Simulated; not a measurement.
# Cs2TeBr6, r2SCAN: a self-consistent calculation at fixed positions

Program: an electronic-structure code (development build), plane waves with its own PAW datasets. The cell is a known structure type with other elements put in, at an estimated volume. It was generated, and needn't be a real material.

## Input

Lengths are in Å, energies in eV and positions fractional. Keys for the starting density, mixing and convergence are left out.

```yaml
crystal:
  lattice:
    - [0.0, 5.385012, 5.385012]
    - [5.385012, 0.0, 5.385012]
    - [5.385012, 5.385012, 0.0]
  atoms:
    - { symbol: Cs, position: [0.25, 0.25, 0.25] }
    - { symbol: Cs, position: [0.75, 0.75, 0.75] }
    - { symbol: Te, position: [0.0, 0.0, 0.0] }
    - { symbol: Br, position: [0.76, 0.24, 0.24] }
    - { symbol: Br, position: [0.24, 0.76, 0.24] }
    - { symbol: Br, position: [0.24, 0.76, 0.76] }
    - { symbol: Br, position: [0.76, 0.24, 0.76] }
    - { symbol: Br, position: [0.24, 0.24, 0.76] }
    - { symbol: Br, position: [0.76, 0.76, 0.24] }
kpoints:
  mp_grid: { grid: [3, 3, 3], shift: [0.0, 0.0, 0.0] }
magnetization:
  spin_polarized: false
scf:
  occupations: { method: cold, width: 0.0252 }
  lower_state_search: "off"
hamiltonian:
  pseudopotentials: { kind: paw }
  xc: r2scan
basis:
  ecutwfc: 500
```

## Result

- Free energy: -35134.4317 eV per cell, -3903.8257 eV per atom (its zero depends on the PAW datasets)
- Energy extrapolated to zero smearing: -35134.4317 eV per cell
- Valence electrons: 76
- k-points at the start of the run: 4
- Spin: not polarised

Electrons near each atom are the smooth valence density's integral over a sphere (radii in Å: Cs 1.40, Te 1.40, Br 1.40). The spheres may overlap, only waves up to 11 Å⁻¹ are summed, and the values aren't ionic charges.

| Atom | Electrons |
|---|---|
| Cs 1 | 6.68 |
| Cs 2 | 6.68 |
| Te 3 | 14.04 |
| Br 4 | 6.14 |
| Br 5 | 6.14 |
| Br 6 | 6.14 |
| Br 7 | 6.14 |
| Br 8 | 6.14 |
| Br 9 | 6.14 |

Long-wave Fourier components of the smooth valence density, as its integral over the cell times exp(-iG·r), in electrons:

| h k l | d, Å | Re | Im |
|---|---|---|---|
| 0 0 1 | 6.218 | 15.7 | 0.00 |
| 0 1 0 | 6.218 | 15.7 | 0.00 |
| 1 0 0 | 6.218 | 15.7 | 0.00 |
| 1 1 1 | 6.218 | 15.7 | 0.00 |
| 0 1 1 | 5.385 | 11.5 | 0.00 |
| 1 0 1 | 5.385 | 11.5 | 0.00 |
| 1 1 0 | 5.385 | 11.5 | 0.00 |
| 0 1 -1 | 3.808 | 11.6 | 0.00 |
| 1 0 -1 | 3.808 | 11.6 | 0.00 |
| 1 1 2 | 3.808 | 11.6 | 0.00 |
| 1 2 1 | 3.808 | 11.6 | 0.00 |
| 1 -1 0 | 3.808 | 11.6 | 0.00 |
| 2 1 1 | 3.808 | 11.6 | 0.00 |
| 0 1 2 | 3.247 | 9.39 | 0.00 |

This state isn't known to be the ground state.
